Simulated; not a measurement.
# VCo4P3, a composed functional: a self-consistent calculation at fixed positions

Program: an electronic-structure code (development build), plane waves with its own PAW datasets. The cell is a known structure type with other elements put in, at an estimated volume. It was generated, and needn't be a real material.

## Input

Lengths are in Å, energies in eV and positions fractional. Keys for the starting density, mixing and convergence are left out.

```yaml
crystal:
  lattice:
    - [3.61682842, 0.0, 0.0]
    - [-1.80841371, 3.13226948, 0.0]
    - [-1.80841371, 1.04408949, 9.79824446]
  atoms:
    - { symbol: V, position: [0.5, 0.5, 0.5] }
    - { symbol: Co, position: [0.09027, 0.90973, 0.27081] }
    - { symbol: Co, position: [0.90973, 0.09027, 0.72919] }
    - { symbol: Co, position: [0.30177, 0.69823, 0.90531] }
    - { symbol: Co, position: [0.69823, 0.30177, 0.09469] }
    - { symbol: P, position: [0.22904, 0.77096, 0.68712] }
    - { symbol: P, position: [0.77096, 0.22904, 0.31288] }
    - { symbol: P, position: [0.0, 0.0, 0.0] }
kpoints:
  mp_grid: { grid: [6, 6, 2], shift: [0.0, 0.0, 0.0] }
magnetization:
  spin_polarized: false
scf:
  occupations: { method: cold, width: 0.0197 }
  lower_state_search: "off"
hamiltonian:
  pseudopotentials: { kind: paw }
  xc: { exchange: r2scan, correlation: pbe }
basis:
  ecutwfc: 500
```

## Result

- Free energy: -25719.9651 eV per cell, -3214.9956 eV per atom (its zero depends on the PAW datasets)
- Energy extrapolated to zero smearing: -25719.9650 eV per cell
- Valence electrons: 96
- k-points at the start of the run: 26
- Spin: not polarised

Electrons near each atom are the smooth valence density's integral over a sphere (radii in Å: V 1.40, Co 1.39, P 1.39). The spheres may overlap, only waves up to 11 Å⁻¹ are summed, and the values aren't ionic charges.

| Atom | Electrons |
|---|---|
| V 1 | 11.68 |
| Co 2 | 17.29 |
| Co 3 | 17.29 |
| Co 4 | 17.15 |
| Co 5 | 17.15 |
| P 6 | 5.46 |
| P 7 | 5.46 |
| P 8 | 5.09 |

Long-wave Fourier components of the smooth valence density, as its integral over the cell times exp(-iG·r), in electrons:

| h k l | d, Å | Re | Im |
|---|---|---|---|
| 0 0 1 | 9.798 | 11.7 | 0.00 |
| 0 0 2 | 4.899 | -8.64 | 0.00 |
| 0 0 3 | 3.266 | 1.73 | 0.00 |
| 1 0 0 | 3.115 | 7.39 | 0.00 |
| 1 -1 -1 | 3.115 | 7.39 | 0.00 |
| 0 1 0 | 3.115 | 7.39 | 0.00 |
| 1 0 -1 | 3.063 | -2.93 | 0.00 |
| 0 1 1 | 3.063 | -2.93 | 0.00 |
| 1 -1 0 | 3.063 | -2.93 | 0.00 |
| 1 0 1 | 2.881 | 3.04 | 0.00 |
| 0 1 -1 | 2.881 | 3.04 | 0.00 |
| 1 -1 -2 | 2.881 | 3.04 | 0.00 |
| 1 0 -2 | 2.764 | -51.7 | 0.00 |
| 0 1 2 | 2.764 | -51.7 | 0.00 |

This state isn't known to be the ground state.
